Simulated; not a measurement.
# Cd4As4N8, r2SCAN: a self-consistent calculation at fixed positions

Program: an electronic-structure code (development build), plane waves with its own PAW datasets. The cell is a known structure type with other elements put in, at an estimated volume. It was generated, and needn't be a real material.

## Input

Lengths are in Å, energies in eV and positions fractional. Keys for the starting density, mixing and convergence are left out.

```yaml
crystal:
  lattice:
    - [0.0, 0.0, 6.456191]
    - [5.231536, -5.231536, 3.228096]
    - [5.231536, 5.231536, -3.228096]
  atoms:
    - { symbol: Cd, position: [0.375, 0.70308, 0.20308] }
    - { symbol: Cd, position: [0.92192, 0.20308, 0.29692] }
    - { symbol: Cd, position: [0.875, 0.29692, 0.79692] }
    - { symbol: Cd, position: [0.82808, 0.79692, 0.70308] }
    - { symbol: As, position: [0.4425, 0.6825, 0.8175] }
    - { symbol: As, position: [0.875, 0.8175, 0.3175] }
    - { symbol: As, position: [0.3075, 0.3175, 0.1825] }
    - { symbol: As, position: [0.375, 0.1825, 0.6825] }
    - { symbol: "N", position: [0.2425, 0.7364, 0.8804] }
    - { symbol: "N", position: [0.0211, 0.8804, 0.2636] }
    - { symbol: "N", position: [0.0985, 0.2636, 0.1196] }
    - { symbol: "N", position: [0.6379, 0.1196, 0.7364] }
    - { symbol: "N", position: [0.5075, 0.3804, 0.2364] }
    - { symbol: "N", position: [0.7289, 0.7636, 0.3804] }
    - { symbol: "N", position: [0.6515, 0.6196, 0.7636] }
    - { symbol: "N", position: [0.1121, 0.2364, 0.6196] }
kpoints:
  mp_grid: { grid: [4, 3, 3], shift: [0.5, 0.5, 0.5] }
magnetization:
  spin_polarized: false
scf:
  occupations: { method: fermi_dirac }
  lower_state_search: "off"
hamiltonian:
  pseudopotentials: { kind: paw }
  xc: r2scan
basis:
  ecutwfc: 500
```

## Result

- Free energy: -55580.6386 eV per cell, -3473.7899 eV per atom (its zero depends on the PAW datasets)
- Energy extrapolated to zero smearing: -55580.5577 eV per cell
- Valence electrons: 180
- k-points at the start of the run: 12
- Spin: not polarised

Electrons near each atom are the smooth valence density's integral over a sphere (radii in Å: Cd 1.40, As 1.40, N 1.02). The spheres may overlap, only waves up to 11 Å⁻¹ are summed, and the values aren't ionic charges.

| Atom | Electrons |
|---|---|
| Cd 1 | 18.56 |
| Cd 2 | 18.56 |
| Cd 3 | 18.56 |
| Cd 4 | 18.56 |
| As 5 | 16.77 |
| As 6 | 16.77 |
| As 7 | 16.77 |
| As 8 | 16.77 |
| N 9 | 5.45 |
| N 10 | 5.45 |
| N 11 | 5.45 |
| N 12 | 5.45 |
| N 13 | 5.45 |
| N 14 | 5.45 |
| N 15 | 5.45 |
| N 16 | 5.45 |

Long-wave Fourier components of the smooth valence density, as its integral over the cell times exp(-iG·r), in electrons:

| h k l | d, Å | Re | Im |
|---|---|---|---|
| 1 0 0 | 5.494 | 8.17 | 8.17 |
| 1 0 -1 | 5.494 | 8.17 | -8.17 |
| 1 1 0 | 5.494 | 8.17 | -8.17 |
| 1 1 -1 | 5.494 | 8.17 | 8.17 |
| 0 1 1 | 5.231 | -16.6 | 0.00 |
| 0 1 -1 | 5.231 | -16.6 | 0.00 |
| 1 0 1 | 3.789 | -31.1 | -27.9 |
| 1 0 -2 | 3.789 | 27.9 | -31.1 |
| 1 1 1 | 3.789 | 27.9 | -31.1 |
| 1 1 -2 | 3.789 | -31.1 | -27.9 |
| 1 2 0 | 3.789 | -31.1 | 27.9 |
| 1 2 -1 | 3.789 | 27.9 | 31.1 |
| 1 -1 0 | 3.789 | 27.9 | 31.1 |
| 1 -1 -1 | 3.789 | -31.1 | 27.9 |

This state isn't known to be the ground state.
